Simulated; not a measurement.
# Co2F6, r2SCAN with spin-orbit coupling: a self-consistent calculation at fixed positions

Program: an electronic-structure code (development build), plane waves with its own PAW datasets. The cell is a known structure type with other elements put in, at an estimated volume. It was generated, and needn't be a real material.

## Input

Lengths are in Å, energies in eV and positions fractional. Keys for the starting density, mixing and convergence are left out.

```yaml
crystal:
  lattice:
    - [2.263886, -1.604694, -4.075052]
    - [0.0, 2.774934, -4.075052]
    - [3.104385, 1.604694, 4.075052]
  atoms:
    - { symbol: Co, position: [0.0, 0.0, 0.0], spin: 3, spin_axis: [0.57828, 0.29892, 0.7591] }
    - { symbol: Co, position: [0.5, 0.5, 0.5], spin: -3, spin_axis: [0.57828, 0.29892, 0.7591] }
    - { symbol: F, position: [0.9, 0.6, 0.75] }
    - { symbol: F, position: [0.25, 0.9, 0.75] }
    - { symbol: F, position: [0.6, 0.25, 0.75] }
    - { symbol: F, position: [0.1, 0.4, 0.25] }
    - { symbol: F, position: [0.75, 0.1, 0.25] }
    - { symbol: F, position: [0.4, 0.75, 0.25] }
kpoints:
  mp_grid: { grid: [5, 5, 4], shift: [0.5, 0.5, 0.5] }
magnetization:
  noncollinear: true
  spin_orbit: true
scf:
  occupations: { method: methfessel_paxton, width: 0.2295 }
hamiltonian:
  pseudopotentials: { kind: paw_fr }
  xc: r2scan
basis:
  ecutwfc: 500
```

## Result

- Free energy: -15117.9742 eV per cell, -1889.7468 eV per atom (its zero depends on the PAW datasets)
- Energy extrapolated to zero smearing: -15117.9784 eV per cell
- Valence electrons: 76
- k-points at the start of the run: 30
- Spin: spinor wavefunctions
- Total spin moment of the cell: about (0.0, 0.0, 0.0) μB

Electrons near each atom are the smooth valence density's integral over a sphere (radii in Å: Co 1.39, F 0.96). The spheres may overlap, only waves up to 11 Å⁻¹ are summed, and the values aren't ionic charges. The spin moments are the program's own, under a smooth weight round each atom that overlaps its neighbours', so an atom can show some of a neighbour's spin and they needn't add up to the total.

| Atom | Electrons | Spin moment (x, y, z), μB |
|---|---|---|
| Co 1 | 16.58 | 1.78, 0.92, 2.34 |
| Co 2 | 16.58 | -1.78, -0.92, -2.34 |
| F 3 | 6.70 | 0.00, 0.00, 0.00 |
| F 4 | 6.71 | 0.00, 0.00, 0.00 |
| F 5 | 6.71 | 0.00, 0.00, 0.00 |
| F 6 | 6.70 | 0.00, 0.00, 0.00 |
| F 7 | 6.71 | 0.00, 0.00, 0.00 |
| F 8 | 6.71 | 0.00, 0.00, 0.00 |

Long-wave Fourier components of the smooth valence density, as its integral over the cell times exp(-iG·r), in electrons:

| h k l | d, Å | Re | Im |
|---|---|---|---|
| 0 1 0 | 4.075 | 0.06 | 0.00 |
| 1 0 0 | 4.075 | -0.06 | 0.00 |
| 1 1 0 | 3.620 | 28.4 | 0.00 |
| 0 1 -1 | 3.620 | 28.3 | 0.00 |
| 1 0 -1 | 3.620 | 28.3 | 0.00 |
| 1 0 1 | 2.666 | 21.1 | 0.00 |
| 0 1 1 | 2.666 | 21.1 | 0.00 |
| 1 1 -2 | 2.666 | 21.0 | 0.00 |
| 1 -1 0 | 2.465 | 7.69 | 0.00 |
| 1 2 -1 | 2.465 | 7.78 | 0.00 |
| 2 1 -1 | 2.465 | 7.78 | 0.00 |
| 0 0 2 | 2.276 | -6.37 | 0.00 |
| 1 -1 1 | 2.168 | 22.2 | 0.00 |
| 1 -1 -1 | 2.168 | -22.2 | 0.00 |

A later search on this cell and these settings reached a state 13 meV per atom lower, so the state above isn't the ground state.
